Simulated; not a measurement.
# Ba2CoHf6N, r2SCAN: a self-consistent calculation at fixed positions

Program: an electronic-structure code (development build), plane waves with its own PAW datasets. The cell is a known structure type with other elements put in, then strained and with its atoms displaced. It was generated, and needn't be a real material.

## Input

Lengths are in Å, energies in eV and positions fractional. Keys for the starting density, mixing and convergence are left out.

```yaml
crystal:
  lattice:
    - [-0.006606, 4.507611, 4.6126]
    - [4.554939, -0.042004, 4.647998]
    - [4.621949, 4.610019, -0.109015]
  atoms:
    - { symbol: Ba, position: [0.241154, 0.236323, 0.259272] }
    - { symbol: Ba, position: [0.786166, 0.753338, 0.730246] }
    - { symbol: Co, position: [0.994531, 0.992816, 0.006676] }
    - { symbol: Hf, position: [0.722453, 0.286738, 0.262484] }
    - { symbol: Hf, position: [0.237492, 0.752076, 0.257652] }
    - { symbol: Hf, position: [0.267331, 0.718053, 0.748698] }
    - { symbol: Hf, position: [0.734466, 0.265687, 0.745732] }
    - { symbol: Hf, position: [0.252348, 0.281979, 0.73074] }
    - { symbol: Hf, position: [0.750875, 0.735613, 0.237375] }
    - { symbol: "N", position: [0.491699, 0.484433, 0.508901] }
kpoints:
  mp_grid: { grid: [4, 4, 4], shift: [0.0, 0.5, 0.0] }
magnetization:
  spin_polarized: false
scf:
  occupations: { method: gaussian, width: 0.2717 }
  lower_state_search: "off"
hamiltonian:
  pseudopotentials: { kind: paw }
  xc: r2scan
basis:
  ecutwfc: 500
```

## Result

- Free energy: -111839.8582 eV per cell, -11183.9858 eV per atom (its zero depends on the PAW datasets)
- Energy extrapolated to zero smearing: -111839.6912 eV per cell
- Valence electrons: 198
- k-points at the start of the run: 32
- Spin: not polarised

Electrons near each atom are the smooth valence density's integral over a sphere (radii in Å: Ba 1.40, Co 1.39, Hf 1.40, N 1.02). The spheres may overlap, only waves up to 11 Å⁻¹ are summed, and the values aren't ionic charges.

| Atom | Electrons |
|---|---|
| Ba 1 | 7.67 |
| Ba 2 | 7.69 |
| Co 3 | 17.66 |
| Hf 4 | 24.28 |
| Hf 5 | 24.21 |
| Hf 6 | 24.21 |
| Hf 7 | 24.18 |
| Hf 8 | 24.25 |
| Hf 9 | 24.15 |
| N 10 | 5.19 |

Long-wave Fourier components of the smooth valence density, as its integral over the cell times exp(-iG·r), in electrons:

| h k l | d, Å | Re | Im |
|---|---|---|---|
| 0 0 1 | 5.439 | 5.18 | -0.45 |
| 0 1 0 | 5.335 | -6.40 | 0.89 |
| 1 0 0 | 5.281 | 5.95 | -0.10 |
| 1 1 1 | 5.272 | -1.73 | 0.08 |
| 1 1 0 | 4.683 | 50.6 | 7.41 |
| 0 1 1 | 4.591 | 50.9 | 0.60 |
| 1 0 1 | 4.578 | 49.6 | 0.88 |
| 0 1 -1 | 3.325 | -11.5 | 9.83 |
| 1 0 -1 | 3.304 | -11.6 | 5.78 |
| 1 1 2 | 3.263 | -12.0 | 6.61 |
| 1 2 1 | 3.253 | -8.69 | 2.54 |
| 2 1 1 | 3.224 | -11.6 | -3.64 |
| 1 -1 0 | 3.221 | -9.57 | -6.41 |
| 1 1 -1 | 2.853 | 15.1 | -0.27 |

This state isn't known to be the ground state.
